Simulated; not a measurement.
# Ca2Ru4O8, a composed functional: a self-consistent calculation at fixed positions

Program: an electronic-structure code (development build), plane waves with its own PAW datasets. The cell is a known structure type with other elements put in, at an estimated volume. It was generated, and needn't be a real material.

## Input

Lengths are in Å, energies in eV and positions fractional. Keys for the starting density, mixing and convergence are left out.

```yaml
crystal:
  lattice:
    - [0.0, 5.74880692, 0.0]
    - [5.74880692, 0.0, 0.0]
    - [2.87440396, 2.87440396, -4.82188074]
  atoms:
    - { symbol: Ca, position: [0.375, 0.125, 0.75] }
    - { symbol: Ca, position: [0.625, 0.875, 0.25] }
    - { symbol: Ru, position: [0.5, 0.5, 0.0] }
    - { symbol: Ru, position: [0.0, 0.5, 0.5] }
    - { symbol: Ru, position: [0.0, 0.5, 0.0] }
    - { symbol: Ru, position: [0.0, 0.0, 0.5] }
    - { symbol: O, position: [0.3714, 0.4786, 0.35] }
    - { symbol: O, position: [0.9786, 0.2786, 0.85] }
    - { symbol: O, position: [0.7786, 0.1714, 0.35] }
    - { symbol: O, position: [0.6714, 0.8714, 0.85] }
    - { symbol: O, position: [0.6286, 0.5214, 0.65] }
    - { symbol: O, position: [0.0214, 0.7214, 0.15] }
    - { symbol: O, position: [0.2214, 0.8286, 0.65] }
    - { symbol: O, position: [0.3286, 0.1286, 0.15] }
kpoints:
  mp_grid: { grid: [4, 4, 4], shift: [0.0, 0.0, 0.0] }
magnetization:
  spin_polarized: false
scf:
  occupations: { method: fermi_dirac }
  lower_state_search: "off"
hamiltonian:
  pseudopotentials: { kind: paw }
  xc: { exchange: r2scan, correlation: pbe }
basis:
  ecutwfc: 500
```

## Result

- Free energy: -31752.5047 eV per cell, -2268.0361 eV per atom (its zero depends on the PAW datasets)
- Energy extrapolated to zero smearing: -31752.2670 eV per cell
- Valence electrons: 132
- k-points at the start of the run: 14
- Spin: not polarised

Electrons near each atom are the smooth valence density's integral over a sphere (radii in Å: Ca 1.40, Ru 1.40, O 0.95). The spheres may overlap, only waves up to 11 Å⁻¹ are summed, and the values aren't ionic charges.

| Atom | Electrons |
|---|---|
| Ca 1 | 8.61 |
| Ca 2 | 8.61 |
| Ru 3 | 15.75 |
| Ru 4 | 15.75 |
| Ru 5 | 15.75 |
| Ru 6 | 15.75 |
| O 7 | 5.81 |
| O 8 | 5.81 |
| O 9 | 5.81 |
| O 10 | 5.81 |
| O 11 | 5.81 |
| O 12 | 5.81 |
| O 13 | 5.81 |
| O 14 | 5.81 |

Long-wave Fourier components of the smooth valence density, as its integral over the cell times exp(-iG·r), in electrons:

| h k l | d, Å | Re | Im |
|---|---|---|---|
| 0 1 0 | 4.938 | -15.0 | 0.00 |
| 0 1 1 | 4.938 | -15.0 | 0.00 |
| 1 0 1 | 4.938 | -15.0 | 0.00 |
| 1 0 0 | 4.938 | 15.0 | 0.00 |
| 1 1 0 | 3.108 | -6.72 | 0.00 |
| 1 1 2 | 3.108 | 6.72 | 0.00 |
| 1 -1 1 | 3.108 | 6.72 | 0.00 |
| 1 -1 -1 | 3.108 | -6.72 | 0.00 |
| 0 2 1 | 2.874 | -9.44 | 0.00 |
| 2 0 1 | 2.874 | 9.44 | 0.00 |
| 1 0 2 | 2.806 | 15.1 | 0.00 |
| 0 1 2 | 2.806 | -15.1 | 0.00 |
| 0 1 -1 | 2.806 | -15.1 | 0.00 |
| 1 0 -1 | 2.806 | -15.1 | 0.00 |

This state isn't known to be the ground state.
